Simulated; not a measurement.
# Li2Rh2Sn8, PBE: a self-consistent calculation at fixed positions

Program: an electronic-structure code (development build), plane waves with its own PAW datasets. The cell is disordered. It was generated, and needn't be a real material.

## Input

Lengths are in Å, energies in eV and positions fractional. Keys for the starting density, mixing and convergence are left out.

```yaml
crystal:
  lattice:
    - [4.229515, -0.785582, 1.212205]
    - [0.207625, 7.295499, -0.447069]
    - [-0.557965, -0.711524, 7.871105]
  atoms:
    - { symbol: Li, position: [0.969235, 0.574934, 0.105723] }
    - { symbol: Li, position: [0.438832, 0.790465, 0.259322] }
    - { symbol: Rh, position: [0.225727, 0.766105, 0.705319] }
    - { symbol: Rh, position: [0.551563, 0.631756, 0.918197] }
    - { symbol: Sn, position: [0.283305, 0.275402, 0.987555] }
    - { symbol: Sn, position: [0.926709, 0.936849, 0.023978] }
    - { symbol: Sn, position: [0.826847, 0.750921, 0.472508] }
    - { symbol: Sn, position: [0.63204, 0.404868, 0.608914] }
    - { symbol: Sn, position: [0.267523, 0.086504, 0.488029] }
    - { symbol: Sn, position: [0.827333, 0.15947, 0.787907] }
    - { symbol: Sn, position: [0.438276, 0.43161, 0.30539] }
    - { symbol: Sn, position: [0.880232, 0.203555, 0.304914] }
kpoints:
  mp_grid: { grid: [4, 3, 3], shift: [0.0, 0.0, 0.0] }
magnetization:
  spin_polarized: false
scf:
  occupations: { method: gaussian, width: 0.012 }
  lower_state_search: "off"
hamiltonian:
  pseudopotentials: { kind: paw }
  xc: pbe
basis:
  ecutwfc: 420
```

## Result

- Free energy: -61403.7247 eV per cell, -5116.9771 eV per atom (its zero depends on the PAW datasets)
- Energy extrapolated to zero smearing: -61403.7243 eV per cell
- Valence electrons: 152
- k-points at the start of the run: 19
- Spin: not polarised

Electrons near each atom are the smooth valence density's integral over a sphere (radii in Å: Li 1.40, Rh 1.40, Sn 1.40). The spheres may overlap, only waves up to 11 Å⁻¹ are summed, and the values aren't ionic charges.

| Atom | Electrons |
|---|---|
| Li 1 | 2.86 |
| Li 2 | 2.91 |
| Rh 3 | 15.99 |
| Rh 4 | 16.13 |
| Sn 5 | 12.52 |
| Sn 6 | 12.42 |
| Sn 7 | 12.31 |
| Sn 8 | 12.48 |
| Sn 9 | 12.47 |
| Sn 10 | 12.41 |
| Sn 11 | 12.50 |
| Sn 12 | 12.59 |

Long-wave Fourier components of the smooth valence density, as its integral over the cell times exp(-iG·r), in electrons:

| h k l | d, Å | Re | Im |
|---|---|---|---|
| 0 0 1 | 7.675 | -3.99 | 11.0 |
| 0 1 0 | 7.159 | -1.77 | -5.25 |
| 0 1 -1 | 5.582 | 13.9 | 0.32 |
| 0 1 1 | 4.946 | -14.9 | 3.32 |
| 1 0 0 | 4.320 | -4.01 | 3.94 |
| 1 0 1 | 4.132 | 2.47 | -4.95 |
| 1 -1 0 | 3.945 | 30.6 | -2.74 |
| 1 -1 1 | 3.926 | 20.2 | 9.79 |
| 0 0 2 | 3.837 | 10.3 | 13.1 |
| 0 2 0 | 3.579 | -23.0 | -6.85 |
| 0 1 -2 | 3.566 | 0.68 | 8.13 |
| 1 1 0 | 3.494 | 31.3 | -3.85 |
| 1 0 -1 | 3.481 | -0.88 | 2.13 |
| 0 2 -1 | 3.405 | -5.10 | 6.63 |

This state isn't known to be the ground state.
